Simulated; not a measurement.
# Cr6Ru2O4Ni2, r2SCAN: a self-consistent calculation at fixed positions

Program: an electronic-structure code (development build), plane waves with its own PAW datasets. The cell is a stack of two films. It was generated, and needn't be a real material.

## Input

Lengths are in Å, energies in eV and positions fractional. Keys for the starting density, mixing and convergence are left out.

```yaml
crystal:
  lattice:
    - [4.427262, -0.050994, 0.032515]
    - [0.050994, -4.511379, 0.025724]
    - [0.060486, -0.047852, 8.258516]
  atoms:
    - { symbol: Cr, position: [0.808352, 0.163421, 0.224082] }
    - { symbol: Cr, position: [0.023101, 0.669325, 0.081316] }
    - { symbol: Cr, position: [0.310621, 0.158294, 0.215787] }
    - { symbol: Cr, position: [0.063502, 0.683209, 0.347661] }
    - { symbol: Cr, position: [0.52439, 0.425508, 0.500129] }
    - { symbol: Cr, position: [0.548787, 0.936733, 0.498848] }
    - { symbol: Ru, position: [0.563104, 0.669046, 0.207192] }
    - { symbol: Ru, position: [0.040125, 0.191974, 0.489785] }
    - { symbol: O, position: [0.7118, 0.243173, 0.718284] }
    - { symbol: O, position: [0.248811, 0.166826, 0.904737] }
    - { symbol: O, position: [0.096957, 0.613596, 0.736636] }
    - { symbol: O, position: [0.6103, 0.75525, 0.908974] }
    - { symbol: Ni, position: [0.415155, 0.925237, 0.732712] }
    - { symbol: Ni, position: [0.883967, 0.437724, 0.891211] }
kpoints:
  mp_grid: { grid: [4, 4, 2], shift: [0.0, 0.0, 0.0] }
magnetization:
  spin_polarized: false
scf:
  occupations: { method: fermi_dirac }
  lower_state_search: "off"
hamiltonian:
  pseudopotentials: { kind: paw }
  xc: r2scan
basis:
  ecutwfc: 500
```

## Result

- Free energy: -46027.3476 eV per cell, -3287.6677 eV per atom (its zero depends on the PAW datasets)
- Energy extrapolated to zero smearing: -46027.1277 eV per cell
- Valence electrons: 176
- k-points at the start of the run: 20
- Spin: not polarised

Electrons near each atom are the smooth valence density's integral over a sphere (radii in Å: Cr 1.40, Ru 1.40, O 0.95, Ni 1.38). The spheres may overlap, only waves up to 11 Å⁻¹ are summed, and the values aren't ionic charges.

| Atom | Electrons |
|---|---|
| Cr 1 | 14.10 |
| Cr 2 | 14.10 |
| Cr 3 | 13.97 |
| Cr 4 | 13.99 |
| Cr 5 | 13.91 |
| Cr 6 | 14.32 |
| Ru 7 | 15.64 |
| Ru 8 | 15.48 |
| O 9 | 5.63 |
| O 10 | 5.51 |
| O 11 | 5.57 |
| O 12 | 5.61 |
| Ni 13 | 18.51 |
| Ni 14 | 18.90 |

Long-wave Fourier components of the smooth valence density, as its integral over the cell times exp(-iG·r), in electrons:

| h k l | d, Å | Re | Im |
|---|---|---|---|
| 0 0 1 | 8.258 | -8.84 | -12.6 |
| 0 1 0 | 4.510 | -0.78 | -0.39 |
| 1 0 0 | 4.426 | -2.65 | 3.44 |
| 0 0 2 | 4.129 | -12.6 | 6.87 |
| 0 1 1 | 3.977 | -13.6 | 12.1 |
| 0 1 -1 | 3.940 | -17.7 | 7.04 |
| 1 0 1 | 3.925 | 17.7 | -2.36 |
| 1 0 -1 | 3.878 | 16.3 | 14.6 |
| 1 1 0 | 3.196 | -19.2 | -23.5 |
| 1 -1 0 | 3.124 | -28.0 | -5.06 |
| 0 1 2 | 3.063 | -9.46 | -18.9 |
| 1 0 2 | 3.041 | 5.97 | 20.7 |
| 0 1 -2 | 3.029 | -16.3 | 6.35 |
| 1 1 1 | 2.999 | 4.64 | -17.2 |

This state isn't known to be the ground state.
